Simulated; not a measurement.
# Mg2Ru4S8, a composed functional +U: a self-consistent calculation at fixed positions

Program: an electronic-structure code (development build), plane waves with its own PAW datasets. The cell is a known structure type with other elements put in, then strained and with its atoms displaced. It was generated, and needn't be a real material.

## Input

Lengths are in Å, energies in eV and positions fractional. Keys for the starting density, mixing and convergence are left out.

```yaml
crystal:
  lattice:
    - [0.002698, 5.396985, 5.261741]
    - [5.147294, 0.18885, 5.075589]
    - [5.25729, 5.320829, 0.078854]
  atoms:
    - { symbol: Mg, position: [0.00094, 0.959994, 0.054719] }
    - { symbol: Mg, position: [0.289487, 0.265386, 0.218292] }
    - { symbol: Ru, position: [0.629829, 0.596147, 0.61982] }
    - { symbol: Ru, position: [0.098395, 0.628882, 0.634578] }
    - { symbol: Ru, position: [0.683363, 0.597316, 0.087705] }
    - { symbol: Ru, position: [0.597485, 0.11366, 0.635424] }
    - { symbol: S, position: [0.417472, 0.353086, 0.350583] }
    - { symbol: S, position: [0.408877, 0.835055, 0.89822] }
    - { symbol: S, position: [0.344896, 0.376796, 0.865609] }
    - { symbol: S, position: [0.888602, 0.351924, 0.899532] }
    - { symbol: S, position: [0.932891, 0.326403, 0.316922] }
    - { symbol: S, position: [0.855446, 0.866406, 0.924389] }
    - { symbol: S, position: [0.340253, 0.903526, 0.385757] }
    - { symbol: S, position: [0.885295, 0.814933, 0.422702] }
kpoints:
  mp_grid: { grid: [3, 3, 3], shift: [0.5, 0.0, 0.5] }
magnetization:
  spin_polarized: false
scf:
  occupations: { method: fermi_dirac, width: 0.1069 }
  lower_state_search: "off"
hamiltonian:
  pseudopotentials: { kind: paw }
  xc: { exchange: r2scan, correlation: pbesol }
  hubbard:
    projectors: all-electron-ortho-atomic
    sites: [{ species: Ru, l: d, u_eff: 2.93 }]
total_charge: -1
basis:
  ecutwfc: 500
```

## Result

- Free energy: -34705.2761 eV per cell, -2478.9483 eV per atom (its zero depends on the PAW datasets)
- Energy extrapolated to zero smearing: -34705.1070 eV per cell
- Valence electrons: 133
- k-points at the start of the run: 14
- Spin: not polarised

Electrons near each atom are the smooth valence density's integral over a sphere (radii in Å: Mg 1.40, Ru 1.40, S 1.32). The spheres may overlap, only waves up to 11 Å⁻¹ are summed, and the values aren't ionic charges.

| Atom | Electrons |
|---|---|
| Mg 1 | 9.51 |
| Mg 2 | 10.01 |
| Ru 3 | 14.67 |
| Ru 4 | 14.93 |
| Ru 5 | 15.10 |
| Ru 6 | 14.81 |
| S 7 | 5.45 |
| S 8 | 5.43 |
| S 9 | 5.48 |
| S 10 | 5.53 |
| S 11 | 5.34 |
| S 12 | 5.42 |
| S 13 | 5.35 |
| S 14 | 5.63 |

Eigenvalues of the Hubbard occupation matrices (for one spin):

- Ru 3 4d: 0.27 0.35 0.94 0.98 0.98
- Ru 4 4d: 0.31 0.41 0.91 0.93 0.97
- Ru 5 4d: 0.44 0.45 0.68 0.96 0.97
- Ru 6 4d: 0.31 0.37 0.92 0.95 0.98

Long-wave Fourier components of the smooth valence density, as its integral over the cell times exp(-iG·r), in electrons:

| h k l | d, Å | Re | Im |
|---|---|---|---|
| 1 1 1 | 6.102 | -10.1 | -15.0 |
| 1 0 0 | 6.101 | -7.47 | 13.0 |
| 0 0 1 | 5.981 | -4.12 | 9.11 |
| 0 1 0 | 5.814 | -13.9 | 9.59 |
| 1 0 1 | 5.258 | 0.89 | -2.37 |
| 0 1 1 | 5.199 | -7.82 | -3.71 |
| 1 1 0 | 5.123 | -7.54 | 4.38 |
| 2 1 1 | 3.768 | 13.9 | -4.37 |
| 1 1 2 | 3.739 | 14.9 | -5.88 |
| 1 0 -1 | 3.689 | 16.4 | 7.70 |
| 1 -1 0 | 3.656 | 14.2 | -13.3 |
| 1 2 1 | 3.611 | 14.9 | 0.49 |
| 0 1 -1 | 3.579 | 13.9 | 2.99 |
| 2 1 2 | 3.220 | 16.8 | -21.9 |

This state isn't known to be the ground state.
